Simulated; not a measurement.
# Te4K4, r2SCAN: a self-consistent calculation at fixed positions

Program: an electronic-structure code (development build), plane waves with its own PAW datasets. The cell matches entry 1532225 of the Crystallography Open Database, at 1.019 times its volume per atom.

## Input

Lengths are in Å, energies in eV and positions fractional. Keys for the starting density, mixing and convergence are left out.

```yaml
crystal:
  lattice:
    - [5.68935224, 0.0, 0.0]
    - [-2.84467612, 4.92712614, 0.0]
    - [0.0, 0.0, 12.41508967]
  atoms:
    - { symbol: Te, position: [0.3333, 0.6667, 0.635] }
    - { symbol: Te, position: [0.6666, 0.3333, 0.135] }
    - { symbol: Te, position: [0.3333, 0.6667, 0.865] }
    - { symbol: Te, position: [0.6667, 0.3334, 0.365] }
    - { symbol: K, position: [0.3333, 0.6667, 0.25] }
    - { symbol: K, position: [0.6666, 0.3333, 0.75] }
    - { symbol: K, position: [0.0, 0.0, 0.0] }
    - { symbol: K, position: [0.0, 0.0, 0.5] }
kpoints:
  mp_grid: { grid: [4, 4, 2], shift: [0.0, 0.0, 0.5] }
magnetization:
  spin_polarized: false
scf:
  occupations: { method: fermi_dirac }
  lower_state_search: "off"
hamiltonian:
  pseudopotentials: { kind: paw }
  xc: r2scan
basis:
  ecutwfc: 500
```

## Result

- Free energy: -34157.3237 eV per cell, -4269.6655 eV per atom (its zero depends on the PAW datasets)
- Energy extrapolated to zero smearing: -34157.3229 eV per cell
- Valence electrons: 100
- k-points at the start of the run: 16
- Spin: not polarised

Electrons near each atom are the smooth valence density's integral over a sphere (radii in Å: Te 1.40, K 1.40). The spheres may overlap, only waves up to 11 Å⁻¹ are summed, and the values aren't ionic charges.

| Atom | Electrons |
|---|---|
| Te 1 | 14.09 |
| Te 2 | 14.09 |
| Te 3 | 14.09 |
| Te 4 | 14.09 |
| K 5 | 7.82 |
| K 6 | 7.82 |
| K 7 | 7.81 |
| K 8 | 7.81 |

Long-wave Fourier components of the smooth valence density, as its integral over the cell times exp(-iG·r), in electrons:

| h k l | d, Å | Re | Im |
|---|---|---|---|
| 0 0 2 | 6.207 | -6.97 | 0.00 |
| 0 1 0 | 4.927 | -18.9 | 0.00 |
| 1 0 0 | 4.927 | -18.9 | -0.01 |
| 1 -1 0 | 4.927 | -18.9 | -0.01 |
| 0 1 1 | 4.580 | -20.9 | 0.00 |
| 0 1 -1 | 4.580 | 20.9 | -0.01 |
| 1 0 1 | 4.580 | 20.9 | 0.00 |
| 1 0 -1 | 4.580 | -20.9 | 0.00 |
| 1 -1 1 | 4.580 | -20.9 | -0.01 |
| 1 -1 -1 | 4.580 | 20.9 | 0.01 |
| 0 1 2 | 3.859 | 21.1 | -0.01 |
| 0 1 -2 | 3.859 | 21.1 | 0.01 |
| 1 0 2 | 3.859 | 21.1 | 0.01 |
| 1 0 -2 | 3.859 | 21.1 | 0.00 |

This state isn't known to be the ground state.
